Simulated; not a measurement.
# Mg2B8Os6, revPBE: a self-consistent calculation at fixed positions

Program: an electronic-structure code (development build), plane waves with its own PAW datasets. The cell is disordered. It was generated, and needn't be a real material.

## Input

Lengths are in Å, energies in eV and positions fractional. Keys for the starting density, mixing and convergence are left out.

```yaml
crystal:
  lattice:
    - [5.813305, -0.069599, 0.268411]
    - [0.170394, 5.048659, -0.596544]
    - [-1.366039, -0.145212, 5.892781]
  atoms:
    - { symbol: Mg, position: [0.050189, 0.083001, 0.168326] }
    - { symbol: Mg, position: [0.947439, 0.27241, 0.751483] }
    - { symbol: B, position: [0.959735, 0.61211, 0.573807] }
    - { symbol: B, position: [0.868804, 0.697058, 0.076438] }
    - { symbol: B, position: [0.273281, 0.285511, 0.992695] }
    - { symbol: B, position: [0.466659, 0.77681, 0.174888] }
    - { symbol: B, position: [0.230387, 0.370379, 0.585673] }
    - { symbol: B, position: [0.429716, 0.152127, 0.24222] }
    - { symbol: Os, position: [0.779154, 0.9345, 0.41188] }
    - { symbol: Os, position: [0.382569, 0.972838, 0.539832] }
    - { symbol: B, position: [0.634918, 0.434103, 0.307883] }
    - { symbol: B, position: [0.845753, 0.868854, 0.82751] }
    - { symbol: Os, position: [0.189114, 0.563489, 0.279555] }
    - { symbol: Os, position: [0.22222, 0.798481, 0.857944] }
    - { symbol: Os, position: [0.573218, 0.559939, 0.720106] }
    - { symbol: Os, position: [0.637991, 0.186124, 0.979109] }
kpoints:
  mp_grid: { grid: [3, 4, 3], shift: [0.0, 0.5, 0.0] }
magnetization:
  spin_polarized: false
scf:
  occupations: { method: gaussian, width: 0.151 }
  lower_state_search: "off"
hamiltonian:
  pseudopotentials: { kind: paw }
  xc: revpbe
basis:
  ecutwfc: 420
```

## Result

- Free energy: -73457.1860 eV per cell, -4591.0741 eV per atom (its zero depends on the PAW datasets)
- Energy extrapolated to zero smearing: -73457.1376 eV per cell
- Valence electrons: 140
- k-points at the start of the run: 18
- Spin: not polarised

Electrons near each atom are the smooth valence density's integral over a sphere (radii in Å: Mg 1.40, B 1.15, Os 1.40). The spheres may overlap, only waves up to 11 Å⁻¹ are summed, and the values aren't ionic charges.

| Atom | Electrons |
|---|---|
| Mg 1 | 10.09 |
| Mg 2 | 9.91 |
| B 3 | 2.99 |
| B 4 | 2.81 |
| B 5 | 3.02 |
| B 6 | 3.04 |
| B 7 | 3.03 |
| B 8 | 3.29 |
| Os 9 | 15.09 |
| Os 10 | 15.22 |
| B 11 | 2.66 |
| B 12 | 3.25 |
| Os 13 | 15.23 |
| Os 14 | 15.21 |
| Os 15 | 15.06 |
| Os 16 | 15.19 |

Long-wave Fourier components of the smooth valence density, as its integral over the cell times exp(-iG·r), in electrons:

| h k l | d, Å | Re | Im |
|---|---|---|---|
| 0 0 1 | 5.889 | -1.48 | 6.40 |
| 1 0 0 | 5.724 | -4.97 | -5.43 |
| 0 1 0 | 5.032 | 12.5 | 5.54 |
| 1 0 -1 | 4.532 | 9.21 | 10.7 |
| 0 1 -1 | 4.133 | -1.81 | -5.22 |
| 1 -1 0 | 3.799 | -12.0 | 7.28 |
| 1 0 1 | 3.779 | -0.17 | -9.97 |
| 1 1 0 | 3.760 | 14.2 | 3.09 |
| 0 1 1 | 3.578 | -3.79 | -17.0 |
| 1 1 -1 | 3.556 | -4.88 | -6.70 |
| 1 -1 -1 | 3.207 | -15.2 | -2.91 |
| 1 -1 1 | 3.178 | 3.37 | -12.2 |
| 0 0 2 | 2.944 | -9.11 | 6.36 |
| 1 1 1 | 2.886 | 37.5 | 12.5 |

This state isn't known to be the ground state.
